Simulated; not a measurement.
# O7Zn2V2, r2SCAN: a self-consistent calculation at fixed positions

Program: an electronic-structure code (development build), plane waves with its own PAW datasets. The cell matches entry 1537547 of the Crystallography Open Database, at 0.960 times its volume per atom.

## Input

Lengths are in Å, energies in eV and positions fractional. Keys for the starting density, mixing and convergence are left out.

```yaml
crystal:
  lattice:
    - [3.41952445, 4.16287788, 0.0]
    - [3.41952445, -4.16287788, 0.0]
    - [1.55661267, 0.0, -4.71449841]
  atoms:
    - { symbol: O, position: [0.4091, 0.4091, 0.795] }
    - { symbol: O, position: [0.5909, 0.5909, 0.205] }
    - { symbol: O, position: [0.367, 0.0632, 0.2915] }
    - { symbol: O, position: [0.9368, 0.633, 0.7085] }
    - { symbol: O, position: [0.633, 0.9368, 0.7085] }
    - { symbol: O, position: [0.0632, 0.367, 0.2915] }
    - { symbol: Zn, position: [0.3158, 0.6842, 0.5] }
    - { symbol: Zn, position: [0.6842, 0.3158, 0.5] }
    - { symbol: V, position: [0.2174, 0.2174, 0.0951] }
    - { symbol: V, position: [0.7826, 0.7826, 0.9049] }
    - { symbol: O, position: [0.0, 0.0, 0.0] }
kpoints:
  mp_grid: { grid: [4, 4, 4], shift: [0.0, 0.0, 0.0] }
magnetization:
  spin_polarized: false
scf:
  occupations: { method: fermi_dirac, width: 0.1343 }
  lower_state_search: "off"
hamiltonian:
  pseudopotentials: { kind: paw }
  xc: r2scan
basis:
  ecutwfc: 500
```

## Result

- Free energy: -16470.3299 eV per cell, -1497.3027 eV per atom (its zero depends on the PAW datasets)
- Energy extrapolated to zero smearing: -16470.3299 eV per cell
- Valence electrons: 92
- k-points at the start of the run: 24
- Spin: not polarised

Electrons near each atom are the smooth valence density's integral over a sphere (radii in Å: O 0.95, Zn 1.40, V 1.40). The spheres may overlap, only waves up to 11 Å⁻¹ are summed, and the values aren't ionic charges.

| Atom | Electrons |
|---|---|
| O 1 | 5.86 |
| O 2 | 5.86 |
| O 3 | 5.86 |
| O 4 | 5.86 |
| O 5 | 5.86 |
| O 6 | 5.86 |
| Zn 7 | 11.29 |
| Zn 8 | 11.29 |
| V 9 | 16.02 |
| V 10 | 16.02 |
| O 11 | 5.92 |

Long-wave Fourier components of the smooth valence density, as the integral over the cell of the density times exp(-iG·r), in electrons:

| h k l | d, Å | Re | Im |
|---|---|---|---|
| 0 1 0 | 5.121 | -4.88 | 0.00 |
| 1 0 0 | 5.121 | -4.88 | 0.00 |
| 0 0 1 | 4.715 | -0.06 | 0.00 |
| 1 -1 0 | 4.163 | 15.4 | 0.00 |
| 0 1 1 | 3.995 | -3.60 | 0.00 |
| 1 0 1 | 3.995 | -3.60 | 0.00 |
| 1 1 0 | 3.247 | -6.89 | 0.00 |
| 1 1 1 | 3.180 | -39.6 | 0.00 |
| 1 -1 1 | 3.120 | 34.1 | 0.00 |
| 1 -1 -1 | 3.120 | 34.1 | 0.00 |
| 0 1 -1 | 3.107 | 25.9 | 0.00 |
| 1 0 -1 | 3.107 | 25.9 | 0.00 |
| 0 2 0 | 2.560 | -11.6 | 0.00 |
| 2 0 0 | 2.560 | -11.6 | 0.00 |

This state isn't known to be the ground state.
